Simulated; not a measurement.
# Cd2Au2S4Cs2, PBE with spin-orbit coupling: a self-consistent calculation at fixed positions

Program: an electronic-structure code (development build), plane waves with its own PAW datasets. The cell is strained, with displaced atoms. It was generated, and needn't be a real material.

## Input

Lengths are in Å, energies in eV and positions fractional. Keys for the starting density, mixing and convergence are left out.

```yaml
crystal:
  lattice:
    - [6.555717, 0.09729, -0.29199]
    - [3.174004, -6.935531, -0.27086]
    - [0.267755, -0.107264, -5.998723]
  atoms:
    - { symbol: Cd, position: [0.740972, 0.991494, 0.526008] }
    - { symbol: Cd, position: [0.239744, 0.998421, 0.501439] }
    - { symbol: Au, position: [0.498209, 0.004218, 0.021146] }
    - { symbol: Au, position: [0.999565, 0.033821, 0.007136] }
    - { symbol: S, position: [0.618244, 0.805985, 0.704321] }
    - { symbol: S, position: [0.88071, 0.20899, 0.692604] }
    - { symbol: S, position: [0.391181, 0.206929, 0.295177] }
    - { symbol: S, position: [0.134247, 0.770837, 0.29212] }
    - { symbol: Cs, position: [0.252043, 0.49186, 0.797262] }
    - { symbol: Cs, position: [0.719966, 0.493953, 0.23008] }
kpoints:
  mp_grid: { grid: [3, 3, 3], shift: [0.5, 0.5, 0.5] }
magnetization:
  noncollinear: true
  spin_orbit: true
scf:
  occupations: { method: fermi_dirac, width: 0.09 }
hamiltonian:
  pseudopotentials: { kind: paw_fr }
  xc: pbe
basis:
  ecutwfc: 420
```

## Result

- Free energy: -57851.6652 eV per cell, -5785.1665 eV per atom (its zero depends on the PAW datasets)
- Energy extrapolated to zero smearing: -57851.6652 eV per cell
- Valence electrons: 120
- k-points at the start of the run: 14
- Spin: spinor wavefunctions, with every site's spin moment under 0.01 μB

Electrons near each atom are the smooth valence density's integral over a sphere (radii in Å: Cd 1.40, Au 1.40, S 1.32, Cs 1.40). The spheres may overlap, only waves up to 11 Å⁻¹ are summed, and the values aren't ionic charges.

| Atom | Electrons |
|---|---|
| Cd 1 | 19.10 |
| Cd 2 | 18.85 |
| Au 3 | 18.00 |
| Au 4 | 17.92 |
| S 5 | 5.67 |
| S 6 | 5.52 |
| S 7 | 5.55 |
| S 8 | 5.30 |
| Cs 9 | 6.69 |
| Cs 10 | 6.69 |

Long-wave Fourier components of the smooth valence density, as its integral over the cell times exp(-iG·r), in electrons:

| h k l | d, Å | Re | Im |
|---|---|---|---|
| 0 1 0 | 6.978 | 61.8 | -3.54 |
| 1 0 0 | 5.992 | -1.75 | -0.37 |
| 0 0 1 | 5.978 | -5.27 | -0.34 |
| 1 1 0 | 5.846 | 0.05 | -2.37 |
| 0 1 1 | 4.627 | -6.38 | -3.26 |
| 0 1 -1 | 4.457 | -6.08 | -5.50 |
| 1 1 1 | 4.396 | -3.63 | -2.33 |
| 1 0 1 | 4.379 | -3.79 | 1.37 |
| 1 0 -1 | 4.098 | 3.35 | -3.24 |
| 1 1 -1 | 3.992 | 3.86 | -1.10 |
| 1 -1 0 | 3.849 | 0.12 | 3.01 |
| 1 2 0 | 3.733 | -4.16 | -5.71 |
| 0 2 0 | 3.489 | 50.6 | -3.93 |
| 1 2 1 | 3.289 | 15.8 | -2.70 |

This state isn't known to be the ground state.
